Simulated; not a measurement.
# GdHg, PBE: a self-consistent calculation at fixed positions

Program: an electronic-structure code (development build), plane waves with its own PAW datasets. The cell is strained, with displaced atoms. It was generated, and needn't be a real material.

## Input

Lengths are in Å, energies in eV and positions fractional. Keys for the starting density, mixing and convergence are left out.

```yaml
crystal:
  lattice:
    - [3.875893, 0.042046, 0.020446]
    - [0.042046, 3.640628, -0.103097]
    - [0.020446, -0.103097, 3.846553]
  atoms:
    - { symbol: Gd, position: [0.99909, 0.992857, 0.953103] }
    - { symbol: Hg, position: [0.482898, 0.48835, 0.561283] }
kpoints:
  mp_grid: { grid: [5, 5, 5], shift: [0.5, 0.0, 0.0] }
magnetization:
  spin_polarized: true
scf:
  occupations: { method: fermi_dirac }
hamiltonian:
  pseudopotentials: { kind: paw }
  xc: pbe
basis:
  ecutwfc: 420
```

## Result

- Free energy: -23146.5536 eV per cell, -11573.2768 eV per atom (its zero depends on the PAW datasets)
- Energy extrapolated to zero smearing: -23146.5094 eV per cell
- Valence electrons: 38
- k-points at the start of the run: 63
- Spin: collinear
- Total spin moment of the cell: about 7.3 μB

Electrons near each atom are the smooth valence density's integral over a sphere (radii in Å: Gd 1.40, Hg 1.40). The spheres may overlap, only waves up to 11 Å⁻¹ are summed, and the values aren't ionic charges. The spin moments are the program's own, from other spheres that don't overlap.

| Atom | Electrons | Spin moment, μB |
|---|---|---|
| Gd 1 | 15.70 | 6.99 |
| Hg 2 | 18.68 | 0.01 |

Long-wave Fourier components of the smooth valence density, as the integral over the cell of the density times exp(-iG·r), in electrons:

| h k l | d, Å | Re | Im |
|---|---|---|---|
| 1 0 0 | 3.875 | -2.32 | -1.54 |
| 0 0 1 | 3.842 | -1.87 | 9.24 |
| 0 1 0 | 3.636 | -2.36 | -0.51 |
| 1 0 1 | 2.744 | 20.2 | -0.32 |
| 0 1 -1 | 2.717 | 19.4 | 2.70 |
| 1 0 -1 | 2.713 | 19.1 | 2.69 |
| 1 1 0 | 2.682 | 20.4 | 2.48 |
| 1 -1 0 | 2.622 | 20.1 | 0.03 |
| 0 1 1 | 2.571 | 18.7 | -0.33 |
| 1 1 -1 | 2.234 | -0.12 | -6.70 |
| 1 -1 1 | 2.215 | -0.99 | 4.99 |
| 1 1 1 | 2.166 | -1.49 | 4.27 |
| 1 -1 -1 | 2.119 | -0.85 | -5.76 |
| 2 0 0 | 1.938 | 13.4 | 1.64 |

This state isn't known to be the ground state.
